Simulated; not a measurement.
# GeCdLi2, a composed functional: a self-consistent calculation at fixed positions

Program: an electronic-structure code (development build), plane waves with its own PAW datasets. The cell is a known structure type with other elements put in, at an estimated volume, with no exact symmetry. It was generated, and needn't be a real material.

## Input

Lengths are in Å, energies in eV and positions fractional. Keys for the starting density, mixing and convergence are left out.

```yaml
crystal:
  lattice:
    - [-0.13055754, 3.23548539, 3.38076127]
    - [3.23405804, -0.03099646, 3.28119918]
    - [3.22790585, 3.12977213, -0.02484428]
  atoms:
    - { symbol: Ge, position: [0.510149, 0.47857, 0.490761] }
    - { symbol: Cd, position: [0.009616, 0.009808, 0.99585] }
    - { symbol: Li, position: [0.238422, 0.250859, 0.264193] }
    - { symbol: Li, position: [0.759489, 0.718058, 0.756702] }
kpoints:
  mp_grid: { grid: [5, 5, 5], shift: [0.0, 0.5, 0.0] }
magnetization:
  spin_polarized: false
scf:
  occupations: { method: fermi_dirac }
  lower_state_search: "off"
hamiltonian:
  pseudopotentials: { kind: paw }
  xc:
    exchange: { pbe: { weight: 1.0, kappa: 1.131, mu: 0.18 } }
    correlation: lda
basis:
  ecutwfc: 420
```

## Result

- Free energy: -13008.8008 eV per cell, -3252.2002 eV per atom (its zero depends on the PAW datasets)
- Energy extrapolated to zero smearing: -13008.7758 eV per cell
- Valence electrons: 40
- k-points at the start of the run: 63
- Spin: not polarised

Electrons near each atom are the smooth valence density's integral over a sphere (radii in Å: Ge 1.40, Cd 1.40, Li 1.40). The spheres may overlap, only waves up to 11 Å⁻¹ are summed, and the values aren't ionic charges.

| Atom | Electrons |
|---|---|
| Ge 1 | 12.77 |
| Cd 2 | 18.75 |
| Li 3 | 2.73 |
| Li 4 | 2.72 |

Long-wave Fourier components of the smooth valence density, as its integral over the cell times exp(-iG·r), in electrons:

| h k l | d, Å | Re | Im |
|---|---|---|---|
| 1 0 0 | 3.914 | 4.78 | -0.23 |
| 0 1 0 | 3.762 | 4.07 | -2.46 |
| 0 0 1 | 3.746 | 4.32 | -0.22 |
| 1 1 1 | 3.712 | 4.67 | -2.85 |
| 1 1 0 | 3.341 | 20.7 | -1.45 |
| 0 1 1 | 3.292 | 20.4 | 1.33 |
| 1 0 1 | 3.196 | 20.3 | -0.31 |
| 1 0 -1 | 2.389 | 22.6 | -1.74 |
| 1 -1 0 | 2.342 | 22.2 | -1.88 |
| 2 1 1 | 2.335 | 22.2 | -1.04 |
| 1 2 1 | 2.303 | 21.6 | 0.82 |
| 0 1 -1 | 2.285 | 21.8 | 0.19 |
| 1 1 2 | 2.247 | 21.4 | 0.65 |
| 2 1 0 | 2.045 | 1.89 | -1.78 |

This state isn't known to be the ground state.
